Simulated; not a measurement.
# Ba2CuAsO2, a composed functional: a self-consistent calculation at fixed positions

Program: an electronic-structure code (development build), plane waves with its own PAW datasets. The cell is a known structure type with other elements put in, then strained and with its atoms displaced. It was generated, and needn't be a real material.

## Input

Lengths are in Å, energies in eV and positions fractional. Keys for the starting density, mixing and convergence are left out.

```yaml
crystal:
  lattice:
    - [2.091, 3.684424, 0.019734]
    - [-2.098785, 3.688919, 0.014968]
    - [0.013239, -2.413034, 9.406175]
  atoms:
    - { symbol: Ba, position: [0.251969, 0.254643, 0.759959] }
    - { symbol: Ba, position: [0.731455, 0.747757, 0.23517] }
    - { symbol: Cu, position: [0.504567, 0.492902, 0.496334] }
    - { symbol: As, position: [0.995873, 0.020236, 0.00033] }
    - { symbol: O, position: [0.43569, 0.418664, 0.311442] }
    - { symbol: O, position: [0.567872, 0.547232, 0.689044] }
kpoints:
  mp_grid: { grid: [5, 5, 2], shift: [0.5, 0.5, 0.5] }
magnetization:
  spin_polarized: false
scf:
  occupations: { method: fermi_dirac }
  lower_state_search: "off"
hamiltonian:
  pseudopotentials: { kind: paw }
  xc: { exchange: pbe, correlation: pbe }
basis:
  ecutwfc: 420
```

## Result

- Free energy: -24518.3902 eV per cell, -4086.3984 eV per atom (its zero depends on the PAW datasets)
- Energy extrapolated to zero smearing: -24518.3015 eV per cell
- Valence electrons: 66
- k-points at the start of the run: 25
- Spin: not polarised

Electrons near each atom are the smooth valence density's integral over a sphere (radii in Å: Ba 1.40, Cu 1.40, As 1.40, O 0.95). The spheres may overlap, only waves up to 11 Å⁻¹ are summed, and the values aren't ionic charges.

| Atom | Electrons |
|---|---|
| Ba 1 | 7.43 |
| Ba 2 | 7.44 |
| Cu 3 | 19.30 |
| As 4 | 13.81 |
| O 5 | 5.69 |
| O 6 | 5.65 |

Long-wave Fourier components of the smooth valence density, as its integral over the cell times exp(-iG·r), in electrons:

| h k l | d, Å | Re | Im |
|---|---|---|---|
| 0 0 1 | 9.417 | -7.06 | -0.42 |
| 0 0 2 | 4.709 | 9.18 | 0.37 |
| 1 1 -1 | 3.651 | -13.8 | -1.93 |
| 0 1 0 | 3.617 | -13.9 | -3.12 |
| 1 0 0 | 3.613 | -14.2 | 0.81 |
| 1 1 0 | 3.575 | 24.4 | -0.65 |
| 0 1 -1 | 3.528 | 24.5 | -0.09 |
| 1 0 -1 | 3.519 | 24.7 | -0.88 |
| 1 1 -2 | 3.256 | 33.7 | -1.34 |
| 1 0 1 | 3.244 | 33.1 | 0.68 |
| 0 1 1 | 3.243 | 33.1 | -0.30 |
| 0 0 3 | 3.139 | 2.27 | -1.21 |
| 1 1 1 | 3.101 | -1.77 | -1.33 |
| 0 1 -2 | 3.060 | -1.92 | -0.79 |

This state isn't known to be the ground state.
